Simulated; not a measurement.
# Mg6I8, r2SCAN: a self-consistent calculation at fixed positions

Program: an electronic-structure code (development build), plane waves with its own PAW datasets. The cell is a known structure type with other elements put in, at an estimated volume. It was generated, and needn't be a real material.

## Input

Lengths are in Å, energies in eV and positions fractional. Keys for the starting density, mixing and convergence are left out.

```yaml
crystal:
  lattice:
    - [-4.513731, 4.513731, 4.513731]
    - [4.513731, -4.513731, 4.513731]
    - [4.513731, 4.513731, -4.513731]
  atoms:
    - { symbol: Mg, position: [0.25, 0.625, 0.375] }
    - { symbol: Mg, position: [0.375, 0.25, 0.625] }
    - { symbol: Mg, position: [0.75, 0.875, 0.125] }
    - { symbol: Mg, position: [0.125, 0.75, 0.875] }
    - { symbol: Mg, position: [0.625, 0.375, 0.25] }
    - { symbol: Mg, position: [0.875, 0.125, 0.75] }
    - { symbol: I, position: [0.126, 0.126, 0.126] }
    - { symbol: I, position: [0.874, 0.5, 0.0] }
    - { symbol: I, position: [0.5, 0.0, 0.374] }
    - { symbol: I, position: [0.0, 0.874, 0.5] }
    - { symbol: I, position: [0.374, 0.5, 0.0] }
    - { symbol: I, position: [0.626, 0.626, 0.626] }
    - { symbol: I, position: [0.0, 0.374, 0.5] }
    - { symbol: I, position: [0.5, 0.0, 0.874] }
kpoints:
  mp_grid: { grid: [3, 3, 3], shift: [0.5, 0.5, 0.5] }
magnetization:
  spin_polarized: false
scf:
  occupations: { method: fermi_dirac }
  lower_state_search: "off"
hamiltonian:
  pseudopotentials: { kind: paw }
  xc: r2scan
total_charge: -1
basis:
  ecutwfc: 500
```

## Result

- Free energy: -71778.9776 eV per cell, -5127.0698 eV per atom (its zero depends on the PAW datasets)
- Energy extrapolated to zero smearing: -71778.9221 eV per cell
- Valence electrons: 197
- k-points at the start of the run: 4
- Spin: not polarised

Electrons near each atom are the smooth valence density's integral over a sphere (radii in Å: Mg 1.40, I 1.40). The spheres may overlap, only waves up to 11 Å⁻¹ are summed, and the values aren't ionic charges.

| Atom | Electrons |
|---|---|
| Mg 1 | 8.88 |
| Mg 2 | 8.88 |
| Mg 3 | 8.88 |
| Mg 4 | 8.88 |
| Mg 5 | 8.88 |
| Mg 6 | 8.88 |
| I 7 | 15.22 |
| I 8 | 15.22 |
| I 9 | 15.22 |
| I 10 | 15.22 |
| I 11 | 15.22 |
| I 12 | 15.22 |
| I 13 | 15.22 |
| I 14 | 15.22 |

Long-wave Fourier components of the smooth valence density, as its integral over the cell times exp(-iG·r), in electrons:

| h k l | d, Å | Re | Im |
|---|---|---|---|
| 0 1 1 | 3.685 | -8.58 | -1.96 |
| 0 1 -2 | 3.685 | -8.58 | -1.96 |
| 0 2 -1 | 3.685 | 8.58 | -1.96 |
| 1 0 1 | 3.685 | -8.58 | -1.96 |
| 1 0 -2 | 3.685 | 8.58 | 1.96 |
| 1 1 0 | 3.685 | -8.58 | -1.96 |
| 1 1 -2 | 3.685 | 8.58 | 1.96 |
| 1 -2 0 | 3.685 | -8.58 | -1.96 |
| 1 -2 1 | 3.685 | 8.58 | 1.96 |
| 2 0 -1 | 3.685 | -8.58 | 1.96 |
| 2 -1 0 | 3.685 | 8.58 | -1.96 |
| 2 -1 -1 | 3.685 | 8.58 | -1.96 |
| 0 0 2 | 3.192 | 27.7 | 0.00 |
| 0 2 0 | 3.192 | 27.7 | 0.00 |

This state isn't known to be the ground state.
